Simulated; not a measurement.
# CHf, RPBE: a self-consistent calculation at fixed positions

Program: an electronic-structure code (development build), plane waves with its own PAW datasets. The cell matches entry 9008641 of the Crystallography Open Database, at 1.170 times its volume per atom.

## Input

Lengths are in Å, energies in eV and positions fractional. Keys for the starting density, mixing and convergence are left out.

```yaml
crystal:
  lattice:
    - [0.0, 2.348809, 2.348809]
    - [2.348809, 0.0, 2.348809]
    - [2.348809, 2.348809, 0.0]
  atoms:
    - { symbol: C, position: [0.0, 0.0, 0.0] }
    - { symbol: Hf, position: [0.5, 0.5, 0.5] }
kpoints:
  mp_grid: { grid: [7, 7, 7], shift: [0.0, 0.0, 0.0] }
magnetization:
  spin_polarized: false
scf:
  occupations: { method: fermi_dirac, width: 0.1139 }
  lower_state_search: "off"
hamiltonian:
  pseudopotentials: { kind: paw }
  xc: rpbe
basis:
  ecutwfc: 420
```

## Result

- Free energy: -15987.7932 eV per cell, -7993.8966 eV per atom (its zero depends on the PAW datasets)
- Energy extrapolated to zero smearing: -15987.7863 eV per cell
- Valence electrons: 30
- k-points at the start of the run: 20
- Spin: not polarised

Electrons near each atom are the smooth valence density's integral over a sphere (radii in Å: C 1.06, Hf 1.40). The spheres may overlap, only waves up to 11 Å⁻¹ are summed, and the values aren't ionic charges.

| Atom | Electrons |
|---|---|
| C 1 | 3.86 |
| Hf 2 | 24.17 |

Long-wave Fourier components of the smooth valence density, as its integral over the cell times exp(-iG·r), in electrons:

| h k l | d, Å | Re | Im |
|---|---|---|---|
| 0 0 1 | 2.712 | -14.0 | 0.00 |
| 0 1 0 | 2.712 | -14.0 | 0.00 |
| 1 0 0 | 2.712 | -14.0 | 0.00 |
| 1 1 1 | 2.712 | -14.0 | 0.00 |
| 0 1 1 | 2.349 | 16.1 | 0.00 |
| 1 0 1 | 2.349 | 16.1 | 0.00 |
| 1 1 0 | 2.349 | 16.1 | 0.00 |
| 0 1 -1 | 1.661 | 10.0 | 0.00 |
| 1 0 -1 | 1.661 | 10.0 | 0.00 |
| 1 1 2 | 1.661 | 10.0 | 0.00 |
| 1 -1 0 | 1.661 | 10.0 | 0.00 |
| 1 2 1 | 1.661 | 10.0 | 0.00 |
| 2 1 1 | 1.661 | 10.0 | 0.00 |
| 0 1 2 | 1.416 | -6.68 | 0.00 |

This state isn't known to be the ground state.
